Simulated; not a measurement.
# Ni2As4, a composed functional: a self-consistent calculation at fixed positions

Program: an electronic-structure code (development build), plane waves with its own PAW datasets. The cell is a known structure type with other elements put in, then strained and with its atoms displaced. It was generated, and needn't be a real material.

## Input

Lengths are in Å, energies in eV and positions fractional. Keys for the starting density, mixing and convergence are left out.

```yaml
crystal:
  lattice:
    - [3.312165, 2.852971, -0.013126]
    - [3.363337, -2.910971, -0.002083]
    - [2.931339, -0.015739, -5.079148]
  atoms:
    - { symbol: Ni, position: [0.49677, 0.006908, 0.004463] }
    - { symbol: Ni, position: [0.011946, 0.497772, 0.498788] }
    - { symbol: As, position: [0.311038, 0.082215, 0.659899] }
    - { symbol: As, position: [0.921093, 0.670364, 0.838598] }
    - { symbol: As, position: [0.682436, 0.915605, 0.33032] }
    - { symbol: As, position: [0.084843, 0.315189, 0.169103] }
kpoints:
  mp_grid: { grid: [5, 5, 4], shift: [0.5, 0.0, 0.0] }
magnetization:
  spin_polarized: false
scf:
  occupations: { method: gaussian, width: 0.0291 }
  lower_state_search: "off"
hamiltonian:
  pseudopotentials: { kind: paw }
  xc: { exchange: b88, correlation: lyp }
basis:
  ecutwfc: 420
```

## Result

- Free energy: -31162.9336 eV per cell, -5193.8223 eV per atom (its zero depends on the PAW datasets)
- Energy extrapolated to zero smearing: -31162.9336 eV per cell
- Valence electrons: 96
- k-points at the start of the run: 51
- Spin: not polarised

Electrons near each atom are the smooth valence density's integral over a sphere (radii in Å: Ni 1.38, As 1.40). The spheres may overlap, only waves up to 11 Å⁻¹ are summed, and the values aren't ionic charges.

| Atom | Electrons |
|---|---|
| Ni 1 | 18.06 |
| Ni 2 | 18.11 |
| As 3 | 14.53 |
| As 4 | 14.50 |
| As 5 | 14.52 |
| As 6 | 14.57 |

Long-wave Fourier components of the smooth valence density, as the integral over the cell of the density times exp(-iG·r), in electrons:

| h k l | d, Å | Re | Im |
|---|---|---|---|
| 0 0 1 | 5.072 | -0.06 | -1.29 |
| 0 1 0 | 4.114 | 10.1 | -1.22 |
| 1 0 0 | 4.044 | 11.2 | -2.03 |
| 0 1 1 | 3.955 | 6.88 | -1.26 |
| 1 0 1 | 3.908 | -6.91 | 2.30 |
| 1 1 1 | 3.327 | 0.35 | 1.07 |
| 1 1 0 | 2.887 | -58.7 | 0.25 |
| 1 -1 0 | 2.882 | -23.2 | 0.30 |
| 0 1 -1 | 2.753 | 20.1 | 1.03 |
| 1 0 -1 | 2.726 | -20.8 | 0.63 |
| 1 1 2 | 2.688 | -30.3 | 1.42 |
| 0 1 2 | 2.612 | -26.1 | -2.69 |
| 1 0 2 | 2.603 | -26.8 | -0.17 |
| 0 0 2 | 2.536 | 7.69 | -0.65 |

This state isn't known to be the ground state. Spin polarisation was switched off, and a magnetic state may lie much lower.
